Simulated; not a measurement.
# Si2Er2Al, a composed functional: a self-consistent calculation at fixed positions

Program: an electronic-structure code (development build), plane waves with its own PAW datasets. The cell is strained, with displaced atoms. It was generated, and needn't be a real material.

## Input

Lengths are in Å, energies in eV and positions fractional. Keys for the starting density, mixing and convergence are left out.

```yaml
crystal:
  lattice:
    - [0.060485, -0.04178, 3.838892]
    - [4.353473, -2.956427, 2.013539]
    - [4.300202, 2.967184, -1.884924]
  atoms:
    - { symbol: Si, position: [0.795627, 0.698919, 0.294396] }
    - { symbol: Si, position: [0.211953, 0.289855, 0.689299] }
    - { symbol: Er, position: [0.504061, 0.712602, 0.72296] }
    - { symbol: Er, position: [0.511599, 0.293703, 0.289152] }
    - { symbol: Al, position: [0.992088, 0.995288, 0.991595] }
kpoints:
  mp_grid: { grid: [6, 4, 4], shift: [0.5, 0.5, 0.5] }
magnetization:
  spin_polarized: false
scf:
  occupations: { method: fermi_dirac }
  lower_state_search: "off"
hamiltonian:
  pseudopotentials: { kind: paw }
  xc:
    exchange: { pbe: { weight: 1.0, kappa: 0.511, mu: 0.1987 } }
    correlation: lda
basis:
  ecutwfc: 420
```

## Result

- Free energy: -26091.1725 eV per cell, -5218.2345 eV per atom (its zero depends on the PAW datasets)
- Energy extrapolated to zero smearing: -26090.6368 eV per cell
- Valence electrons: 55
- k-points at the start of the run: 48
- Spin: not polarised

Electrons near each atom are the smooth valence density's integral over a sphere (radii in Å: Si 1.40, Er 1.40, Al 1.40). The spheres may overlap, only waves up to 11 Å⁻¹ are summed, and the values aren't ionic charges.

| Atom | Electrons |
|---|---|
| Si 1 | 3.59 |
| Si 2 | 3.60 |
| Er 3 | 20.12 |
| Er 4 | 20.15 |
| Al 5 | 2.22 |

Long-wave Fourier components of the smooth valence density, as its integral over the cell times exp(-iG·r), in electrons:

| h k l | d, Å | Re | Im |
|---|---|---|---|
| 0 0 1 | 4.870 | -7.58 | 0.29 |
| 0 1 0 | 4.857 | -9.02 | 0.18 |
| 0 1 1 | 4.325 | -25.5 | 2.37 |
| 1 1 0 | 3.548 | 6.37 | -0.57 |
| 1 0 -1 | 3.468 | 3.49 | 0.18 |
| 1 1 -1 | 3.245 | -28.8 | 0.93 |
| 1 0 0 | 3.183 | -28.8 | 1.51 |
| 0 1 -1 | 2.940 | 27.4 | 0.55 |
| 1 2 0 | 2.626 | 23.4 | -1.96 |
| 1 1 1 | 2.597 | 23.8 | -2.41 |
| 0 1 2 | 2.592 | 16.0 | -1.60 |
| 0 2 1 | 2.586 | 17.0 | -1.36 |
| 1 0 -2 | 2.566 | 24.7 | 0.57 |
| 1 -1 -1 | 2.531 | 23.7 | 0.16 |

This state isn't known to be the ground state.
